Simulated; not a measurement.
# Os2O4, PBE +U with spin-orbit coupling: a self-consistent calculation at fixed positions

Program: an electronic-structure code (development build), plane waves with its own PAW datasets. The cell is a known structure type with other elements put in, at an estimated volume. It was generated, and needn't be a real material.

## Input

Lengths are in Å, energies in eV and positions fractional. Keys for the starting density, mixing and convergence are left out.

```yaml
crystal:
  lattice:
    - [4.71040634, 0.0, 0.0]
    - [0.0, 4.71040634, 0.0]
    - [0.0, 0.0, 3.0963935]
  atoms:
    - { symbol: Os, position: [0.0, 0.0, 0.0] }
    - { symbol: Os, position: [0.5, 0.5, 0.5] }
    - { symbol: O, position: [0.304, 0.304, 0.0] }
    - { symbol: O, position: [0.696, 0.696, 0.0] }
    - { symbol: O, position: [0.804, 0.196, 0.5] }
    - { symbol: O, position: [0.196, 0.804, 0.5] }
kpoints:
  mp_grid: { grid: [4, 4, 6], shift: [0.0, 0.0, 0.5] }
magnetization:
  noncollinear: true
  spin_orbit: true
scf:
  occupations: { method: fermi_dirac, width: 0.0414 }
hamiltonian:
  pseudopotentials: { kind: paw_fr }
  xc: pbe
  hubbard:
    projectors: all-electron-ortho-atomic
    sites: [{ species: Os, l: d, u_eff: 2.54 }]
basis:
  ecutwfc: 420
```

## Result

- Free energy: -25088.3709 eV per cell, -4181.3952 eV per atom (its zero depends on the PAW datasets)
- Energy extrapolated to zero smearing: -25088.3683 eV per cell
- Valence electrons: 56
- k-points at the start of the run: 18
- Spin: spinor wavefunctions, with every site's spin moment under 0.01 μB

Electrons near each atom are the smooth valence density's integral over a sphere (radii in Å: Os 1.40, O 0.95). The spheres may overlap, only waves up to 11 Å⁻¹ are summed, and the values aren't ionic charges.

| Atom | Electrons |
|---|---|
| Os 1 | 15.14 |
| Os 2 | 15.14 |
| O 3 | 5.74 |
| O 4 | 5.74 |
| O 5 | 5.74 |
| O 6 | 5.74 |

Eigenvalues of the Hubbard occupation matrices (spin and orbital together):

- Os 1 5d: 0.36 0.36 0.38 0.38 0.40 0.40 0.91 0.91 0.98 0.98
- Os 2 5d: 0.36 0.36 0.38 0.38 0.40 0.40 0.91 0.91 0.98 0.98

Long-wave Fourier components of the smooth valence density, as its integral over the cell times exp(-iG·r), in electrons:

| h k l | d, Å | Re | Im |
|---|---|---|---|
| 1 1 0 | 3.331 | 21.7 | 0.00 |
| 1 -1 0 | 3.331 | 21.7 | 0.00 |
| 0 1 1 | 2.587 | 9.88 | 0.00 |
| 0 1 -1 | 2.587 | 9.88 | 0.00 |
| 1 0 1 | 2.587 | 9.88 | 0.00 |
| 1 0 -1 | 2.587 | 9.88 | 0.00 |
| 0 2 0 | 2.355 | 2.22 | 0.00 |
| 2 0 0 | 2.355 | 2.22 | 0.00 |
| 1 1 1 | 2.268 | -12.3 | 0.00 |
| 1 1 -1 | 2.268 | -12.3 | 0.00 |
| 1 -1 1 | 2.268 | 12.3 | 0.00 |
| 1 -1 -1 | 2.268 | 12.3 | 0.00 |
| 1 2 0 | 2.107 | 7.67 | 0.00 |
| 1 -2 0 | 2.107 | -7.67 | 0.00 |

A later search on this cell and these settings reached a state 25 meV per atom lower, so the state above isn't the ground state.
